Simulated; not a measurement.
# Na4Mg2Pb2, a composed functional: a self-consistent calculation at fixed positions

Program: an electronic-structure code (development build), plane waves with its own PAW datasets. The cell is a known structure type with other elements put in, at an estimated volume, with no exact symmetry. It was generated, and needn't be a real material.

## Input

Lengths are in Å, energies in eV and positions fractional. Keys for the starting density, mixing and convergence are left out.

```yaml
crystal:
  lattice:
    - [5.14453, -0.05035934, -0.11427676]
    - [-2.61587719, 4.49396692, -0.00846483]
    - [-0.22745792, -0.15077794, 9.95817777]
  atoms:
    - { symbol: Na, position: [0.315549, 0.680633, 0.586843] }
    - { symbol: Na, position: [0.69004, 0.335045, 0.051935] }
    - { symbol: Na, position: [0.327242, 0.650331, 0.912779] }
    - { symbol: Na, position: [0.597174, 0.286587, 0.389322] }
    - { symbol: Mg, position: [0.045437, 0.035621, 0.226463] }
    - { symbol: Mg, position: [0.043923, 0.966277, 0.757754] }
    - { symbol: Pb, position: [0.308291, 0.660774, 0.212256] }
    - { symbol: Pb, position: [0.668536, 0.332579, 0.744341] }
kpoints:
  mp_grid: { grid: [4, 4, 2], shift: [0.5, 0.5, 0.5] }
magnetization:
  spin_polarized: false
scf:
  occupations: { method: methfessel_paxton, width: 0.0165 }
  lower_state_search: "off"
hamiltonian:
  pseudopotentials: { kind: paw }
  xc: { exchange: { rpw86: 0.36, b88: 0.64 }, correlation: lyp }
basis:
  ecutwfc: 420
```

## Result

- Free energy: -33726.1551 eV per cell, -4215.7694 eV per atom (its zero depends on the PAW datasets)
- Energy extrapolated to zero smearing: -33726.1551 eV per cell
- Valence electrons: 84
- k-points at the start of the run: 16
- Spin: not polarised

Electrons near each atom are the smooth valence density's integral over a sphere (radii in Å: Na 1.40, Mg 1.40, Pb 1.40). The spheres may overlap, only waves up to 11 Å⁻¹ are summed, and the values aren't ionic charges.

| Atom | Electrons |
|---|---|
| Na 1 | 8.26 |
| Na 2 | 8.31 |
| Na 3 | 8.33 |
| Na 4 | 8.26 |
| Mg 5 | 8.89 |
| Mg 6 | 8.90 |
| Pb 7 | 12.19 |
| Pb 8 | 12.20 |

Long-wave Fourier components of the smooth valence density, as its integral over the cell times exp(-iG·r), in electrons:

| h k l | d, Å | Re | Im |
|---|---|---|---|
| 0 0 1 | 9.947 | 6.04 | 1.12 |
| 0 0 2 | 4.974 | -22.7 | -4.52 |
| 1 -1 0 | 4.495 | -12.1 | -5.51 |
| 0 1 0 | 4.467 | -7.94 | -1.22 |
| 1 0 0 | 4.416 | -8.60 | -7.41 |
| 1 -1 -1 | 4.134 | -7.39 | 3.75 |
| 0 1 -1 | 4.122 | -2.96 | 2.28 |
| 1 0 -1 | 4.120 | 8.35 | 0.45 |
| 1 -1 1 | 4.059 | 6.21 | 1.37 |
| 0 1 1 | 4.029 | -2.89 | -0.33 |
| 1 0 1 | 3.957 | -2.97 | 0.73 |
| 1 0 -2 | 3.395 | -9.36 | 8.00 |
| 1 -1 -2 | 3.376 | -17.1 | 2.38 |
| 0 1 -2 | 3.375 | -18.1 | 0.00 |

This state isn't known to be the ground state.
